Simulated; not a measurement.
# CdCrF6, r2SCAN with spin-orbit coupling: a self-consistent calculation at fixed positions

Program: an electronic-structure code (development build), plane waves with its own PAW datasets. The cell is strained, with displaced atoms. It was generated, and needn't be a real material.

## Input

Lengths are in Å, energies in eV and positions fractional. Keys for the starting density, mixing and convergence are left out.

```yaml
crystal:
  lattice:
    - [2.54527, 4.40847, -0.008432]
    - [-2.538411, 4.40451, -0.000121]
    - [-0.009872, -2.942167, 4.611363]
  atoms:
    - { symbol: Cd, position: [0.494997, 0.501076, 0.47215] }
    - { symbol: Cr, position: [0.010218, 0.037459, 0.060053] }
    - { symbol: F, position: [0.249315, 0.629573, 0.782178] }
    - { symbol: F, position: [0.927071, 0.222262, 0.807264] }
    - { symbol: F, position: [0.606096, 0.930903, 0.789334] }
    - { symbol: F, position: [0.796925, 0.38916, 0.233306] }
    - { symbol: F, position: [0.095474, 0.79154, 0.20814] }
    - { symbol: F, position: [0.404573, 0.076009, 0.228552] }
kpoints:
  mp_grid: { grid: [4, 4, 4], shift: [0.0, 0.5, 0.0] }
magnetization:
  noncollinear: true
  spin_orbit: true
scf:
  occupations: { method: fermi_dirac }
hamiltonian:
  pseudopotentials: { kind: paw_fr }
  xc: r2scan
basis:
  ecutwfc: 500
```

## Result

- Free energy: -16500.3903 eV per cell, -2062.5488 eV per atom (its zero depends on the PAW datasets)
- Energy extrapolated to zero smearing: -16500.2543 eV per cell
- Valence electrons: 76
- k-points at the start of the run: 32
- Spin: spinor wavefunctions, with every site's spin moment under 0.01 μB

Electrons near each atom are the smooth valence density's integral over a sphere (radii in Å: Cd 1.40, Cr 1.40, F 0.96). The spheres may overlap, only waves up to 11 Å⁻¹ are summed, and the values aren't ionic charges.

| Atom | Electrons |
|---|---|
| Cd 1 | 18.65 |
| Cr 2 | 16.24 |
| F 3 | 6.70 |
| F 4 | 6.74 |
| F 5 | 6.70 |
| F 6 | 6.84 |
| F 7 | 6.91 |
| F 8 | 6.76 |

Long-wave Fourier components of the smooth valence density, as its integral over the cell times exp(-iG·r), in electrons:

| h k l | d, Å | Re | Im |
|---|---|---|---|
| 0 0 1 | 4.609 | 2.54 | -7.04 |
| 1 1 -1 | 4.201 | -0.04 | 1.77 |
| 0 1 0 | 4.196 | -0.51 | -2.21 |
| 1 0 0 | 4.194 | -2.72 | -1.93 |
| 1 0 -1 | 3.722 | 27.2 | 1.98 |
| 1 1 0 | 3.712 | 27.6 | -4.25 |
| 0 1 -1 | 3.709 | 28.7 | -1.13 |
| 1 1 -2 | 2.722 | 16.6 | 0.81 |
| 0 1 1 | 2.721 | 18.8 | -2.70 |
| 1 0 1 | 2.715 | 20.4 | -2.08 |
| 2 1 -1 | 2.545 | 11.6 | -0.32 |
| 1 -1 0 | 2.542 | 4.66 | 2.71 |
| 1 2 -1 | 2.542 | 2.59 | -1.27 |
| 1 0 -2 | 2.346 | -3.64 | 9.28 |

A later search on this cell and these settings reached a state 184 meV per atom lower, so the state above isn't the ground state.
